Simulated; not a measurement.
# C5P3, PBE: a self-consistent calculation at fixed positions

Program: an electronic-structure code (development build), plane waves with its own PAW datasets. The cell is a known structure type with other elements put in, at an estimated volume. It was generated, and needn't be a real material.

## Input

Lengths are in Å, energies in eV and positions fractional. Keys for the starting density, mixing and convergence are left out.

```yaml
crystal:
  lattice:
    - [0.0, 2.574702, 0.0]
    - [0.0, 0.0, 4.335608]
    - [6.341428, 1.287351, -2.167804]
  atoms:
    - { symbol: C, position: [0.1047, 0.9721, 0.7906] }
    - { symbol: C, position: [0.8953, 0.1815, 0.2094] }
    - { symbol: C, position: [0.5, 0.515, 0.0] }
    - { symbol: P, position: [0.6809, 0.7771, 0.6382] }
    - { symbol: P, position: [0.3191, 0.1389, 0.3618] }
    - { symbol: P, position: [0.0, 0.311, 0.0] }
    - { symbol: C, position: [0.7735, 0.9455, 0.453] }
    - { symbol: C, position: [0.2265, 0.4925, 0.547] }
kpoints:
  mp_grid: { grid: [7, 5, 3], shift: [0.5, 0.5, 0.0] }
magnetization:
  spin_polarized: false
scf:
  occupations: { method: fermi_dirac }
  lower_state_search: "off"
hamiltonian:
  pseudopotentials: { kind: paw }
  xc: pbe
basis:
  ecutwfc: 420
```

## Result

- Free energy: -3506.6558 eV per cell, -438.3320 eV per atom (its zero depends on the PAW datasets)
- Energy extrapolated to zero smearing: -3506.5829 eV per cell
- Valence electrons: 35
- k-points at the start of the run: 53
- Spin: not polarised

Electrons near each atom are the smooth valence density's integral over a sphere (radii in Å: C 1.06, P 1.39). The spheres may overlap, only waves up to 11 Å⁻¹ are summed, and the values aren't ionic charges.

| Atom | Electrons |
|---|---|
| C 1 | 4.54 |
| C 2 | 4.54 |
| C 3 | 4.47 |
| P 4 | 7.63 |
| P 5 | 7.63 |
| P 6 | 7.66 |
| C 7 | 4.45 |
| C 8 | 4.45 |

Long-wave Fourier components of the smooth valence density, as its integral over the cell times exp(-iG·r), in electrons:

| h k l | d, Å | Re | Im |
|---|---|---|---|
| 0 0 1 | 6.341 | -2.54 | 0.00 |
| 0 1 0 | 4.103 | 2.23 | -3.03 |
| 0 1 -1 | 4.103 | 2.23 | -3.03 |
| 0 0 2 | 3.171 | 3.74 | 0.00 |
| 0 1 1 | 3.027 | -7.80 | -3.38 |
| 0 1 -2 | 3.027 | -7.80 | -3.38 |
| 1 0 0 | 2.523 | 1.91 | 0.00 |
| 1 0 1 | 2.523 | 1.91 | 0.00 |
| 1 1 0 | 2.214 | 2.28 | 0.57 |
| 1 -1 1 | 2.214 | 2.28 | -0.57 |
| 1 0 2 | 2.199 | -2.21 | 0.00 |
| 1 0 -1 | 2.199 | -2.20 | 0.00 |
| 0 1 2 | 2.189 | -3.93 | 3.34 |
| 0 1 -3 | 2.189 | -3.93 | 3.34 |

This state isn't known to be the ground state.
